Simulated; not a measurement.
# Cu2ZnSnS4, r2SCAN +U with spin-orbit coupling: a self-consistent calculation at fixed positions

Program: an electronic-structure code (development build), plane waves with its own PAW datasets. The cell matches entry 4328658 of the Crystallography Open Database, at 1.047 times its volume per atom.

## Input

Lengths are in Å, energies in eV and positions fractional. Keys for the starting density, mixing and convergence are left out.

```yaml
crystal:
  lattice:
    - [0.0, 5.518722, 0.0]
    - [5.518722, 0.0, 0.0]
    - [2.759361, 2.759361, -5.509175]
  atoms:
    - { symbol: Cu, position: [0.0, 0.0, 0.0], spin: 1, spin_axis: [0.40872, 0.40872, -0.81602] }
    - { symbol: Cu, position: [0.75, 0.25, 0.5], spin: 1, spin_axis: [0.40872, 0.40872, -0.81602] }
    - { symbol: Zn, position: [0.25, 0.75, 0.5] }
    - { symbol: Sn, position: [0.5, 0.5, 0.0] }
    - { symbol: S, position: [0.37161, 0.88441, 0.74358] }
    - { symbol: S, position: [0.11559, 0.11519, 0.25642] }
    - { symbol: S, position: [0.88481, 0.37201, 0.74358] }
    - { symbol: S, position: [0.62799, 0.62839, 0.25642] }
kpoints:
  mp_grid: { grid: [4, 4, 3], shift: [0.0, 0.0, 0.0] }
magnetization:
  noncollinear: true
  spin_orbit: true
scf:
  occupations: { method: methfessel_paxton, width: 0.1139 }
hamiltonian:
  pseudopotentials: { kind: paw_fr }
  xc: r2scan
  hubbard:
    projectors: all-electron-ortho-atomic
    sites: [{ species: Cu, l: d, u_eff: 2.66 }]
basis:
  ecutwfc: 500
```

## Result

- Free energy: -26237.0793 eV per cell, -3279.6349 eV per atom (its zero depends on the PAW datasets)
- Energy extrapolated to zero smearing: -26237.0793 eV per cell
- Valence electrons: 88
- k-points at the start of the run: 48
- Spin: spinor wavefunctions, with every site's spin moment under 0.01 μB

Electrons near each atom are the smooth valence density's integral over a sphere (radii in Å: Cu 1.40, Zn 1.40, Sn 1.40, S 1.32). The spheres may overlap, only waves up to 11 Å⁻¹ are summed, and the values aren't ionic charges.

| Atom | Electrons |
|---|---|
| Cu 1 | 18.58 |
| Cu 2 | 18.59 |
| Zn 3 | 11.35 |
| Sn 4 | 12.27 |
| S 5 | 5.42 |
| S 6 | 5.41 |
| S 7 | 5.41 |
| S 8 | 5.41 |

Eigenvalues of the Hubbard occupation matrices (spin and orbital together):

- Cu 1 3d: 0.98 0.98 0.98 0.98 0.98 0.98 0.99 0.99 0.99 0.99
- Cu 2 3d: 0.98 0.98 0.98 0.98 0.99 0.99 0.99 0.99 0.99 0.99

Long-wave Fourier components of the smooth valence density, as its integral over the cell times exp(-iG·r), in electrons:

| h k l | d, Å | Re | Im |
|---|---|---|---|
| 0 0 1 | 5.509 | 0.15 | 0.00 |
| 0 1 0 | 4.934 | 6.62 | -6.81 |
| 0 1 1 | 4.934 | 6.62 | 6.81 |
| 1 0 0 | 4.934 | 6.62 | 6.81 |
| 1 0 1 | 4.934 | 6.62 | -6.81 |
| 1 1 1 | 3.902 | 0.19 | 0.00 |
| 1 -1 0 | 3.902 | 0.19 | 0.00 |
| 1 1 0 | 3.184 | 47.1 | -11.6 |
| 1 1 2 | 3.184 | 47.1 | 11.6 |
| 1 -1 1 | 3.184 | 47.1 | -11.6 |
| 1 -1 -1 | 3.184 | 47.1 | 11.6 |
| 0 1 2 | 3.058 | 6.32 | -6.29 |
| 0 1 -1 | 3.058 | 6.32 | 6.29 |
| 1 0 2 | 3.058 | 6.32 | 6.29 |

This state isn't known to be the ground state.
